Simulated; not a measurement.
# Ga3Nb, a composed functional: a self-consistent calculation at fixed positions

Program: an electronic-structure code (development build), plane waves with its own PAW datasets. The cell matches entry 1522506 of the Crystallography Open Database, at 0.970 times its volume per atom.

## Input

Lengths are in Å, energies in eV and positions fractional. Keys for the starting density, mixing and convergence are left out.

```yaml
crystal:
  lattice:
    - [-1.87596012, 1.87596012, 4.32609273]
    - [1.87596012, -1.87596012, 4.32609273]
    - [1.87596012, 1.87596012, -4.32609273]
  atoms:
    - { symbol: Ga, position: [0.5, 0.5, 0.0] }
    - { symbol: Nb, position: [0.0, 0.0, 0.0], spin: 1.0 }
    - { symbol: Ga, position: [0.75, 0.25, 0.5] }
    - { symbol: Ga, position: [0.25, 0.75, 0.5] }
kpoints:
  mp_grid: { grid: [3, 3, 4], shift: [0, 0, 0] }
magnetization:
  spin_polarized: true
scf:
  occupations: { method: methfessel_paxton, width: 0.1447 }
hamiltonian:
  pseudopotentials: { kind: paw }
  xc:
    exchange: pbe
    correlation: pbe
    exx: { coeff: 0.275, omega: 0.153 }
basis:
  ecutwfc: 420
```

## Result

The hybrid ran on the mesh above. Its free energy and density were then corrected to a 5×5×7 mesh, by adding the change that a PBE run showed between the two meshes.

- Free energy: -15906.5871 eV per cell, -3976.6468 eV per atom (its zero depends on the PAW datasets)
- Valence electrons: 52
- k-points at the start of the run: 14
- Spin: collinear
- Total spin moment of the cell: about 0.1 μB

Electrons near each atom are the smooth valence density's integral over a sphere (radii in Å: Ga 1.40, Nb 1.40). The spheres may overlap, only waves up to 11 Å⁻¹ are summed, and the values aren't ionic charges. The spin moments are the program's own, from other spheres that don't overlap.

| Atom | Electrons | Spin moment, μB |
|---|---|---|
| Ga 1 | 12.34 | 0.00 |
| Nb 2 | 11.49 | 0.05 |
| Ga 3 | 12.31 | 0.00 |
| Ga 4 | 12.31 | 0.00 |

Long-wave Fourier components of the smooth valence density, as its integral over the cell times exp(-iG·r), in electrons:

| h k l | d, Å | Re | Im |
|---|---|---|---|
| 1 1 -1 | 4.326 | -1.39 | 0.00 |
| 1 0 -1 | 3.442 | -1.89 | 0.00 |
| 0 1 0 | 3.442 | -1.89 | 0.00 |
| 0 1 -1 | 3.442 | -1.89 | 0.00 |
| 1 0 0 | 3.442 | -1.89 | 0.00 |
| 1 -1 0 | 2.653 | -2.65 | 0.00 |
| 0 0 1 | 2.653 | -2.65 | 0.00 |
| 2 1 -2 | 2.287 | -3.13 | 0.00 |
| 1 2 -2 | 2.287 | -3.13 | 0.00 |
| 1 2 -1 | 2.287 | -3.13 | 0.00 |
| 2 1 -1 | 2.287 | -3.13 | 0.00 |
| 0 2 -1 | 2.262 | 27.3 | 0.00 |
| 1 1 0 | 2.262 | 27.3 | 0.00 |
| 1 1 -2 | 2.262 | 27.3 | 0.00 |

This state isn't known to be the ground state.
